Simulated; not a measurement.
# TlNi3, r2SCAN: a self-consistent calculation at fixed positions

Program: an electronic-structure code (development build), plane waves with its own PAW datasets. The system is an isolated atom, molecule or cluster in a periodic box.

## Input

Lengths are in Å, energies in eV and positions fractional. Keys for the starting density, mixing and convergence are left out.

```yaml
crystal:
  lattice:
    - [11.254639, 0.0, 0.0]
    - [0.0, 13.744279, 0.0]
    - [0.0, 0.0, 10.377337]
  atoms:
    - { symbol: Tl, position: [0.404206286, 0.507406213, 0.573720353] }
    - { symbol: Ni, position: [0.393051025, 0.678146274, 0.426279647] }
    - { symbol: Ni, position: [0.606948975, 0.616108262, 0.50817267] }
    - { symbol: Ni, position: [0.482348004, 0.321853726, 0.492887767] }
kpoints:
  mp_grid: { grid: [1, 1, 1], shift: [0.0, 0.0, 0.0] }
magnetization:
  spin_polarized: false
scf:
  occupations: { method: fermi_dirac }
  lower_state_search: "off"
hamiltonian:
  pseudopotentials: { kind: paw }
  xc: r2scan
basis:
  ecutwfc: 500
```

## Result

- Free energy: -28981.3700 eV per cell, -7245.3425 eV per atom (its zero depends on the PAW datasets)
- Energy extrapolated to zero smearing: -28981.0489 eV per cell
- Valence electrons: 67
- k-points at the start of the run: 1
- Spin: not polarised

Electrons near each atom are the smooth valence density's integral over a sphere (radii in Å: Tl 1.40, Ni 1.38). The spheres may overlap, only waves up to 11 Å⁻¹ are summed, and the values aren't ionic charges.

| Atom | Electrons |
|---|---|
| Tl 1 | 11.18 |
| Ni 2 | 16.98 |
| Ni 3 | 16.99 |
| Ni 4 | 16.93 |

Long-wave Fourier components of the smooth valence density, as its integral over the cell times exp(-iG·r), in electrons:

| h k l | d, Å | Re | Im |
|---|---|---|---|
| 0 1 0 | 13.744 | -41.2 | 12.4 |
| 1 0 0 | 11.255 | -55.2 | -8.89 |
| 0 0 1 | 10.377 | -61.6 | -2.21 |
| 1 1 0 | 8.708 | 34.5 | -2.03 |
| 1 -1 0 | 8.708 | 32.4 | 10.6 |
| 0 1 1 | 8.282 | 43.0 | -12.5 |
| 0 1 -1 | 8.282 | 32.3 | -8.21 |
| 1 0 1 | 7.629 | 48.6 | 8.47 |
| 1 0 -1 | 7.629 | 53.4 | 4.92 |
| 0 2 0 | 6.872 | -7.76 | -17.8 |
| 1 1 1 | 6.670 | -35.1 | -0.60 |
| 1 1 -1 | 6.670 | -26.3 | 4.61 |
| 1 -1 1 | 6.670 | -27.0 | -1.72 |
| 1 -1 -1 | 6.670 | -34.3 | -13.6 |

This state isn't known to be the ground state.
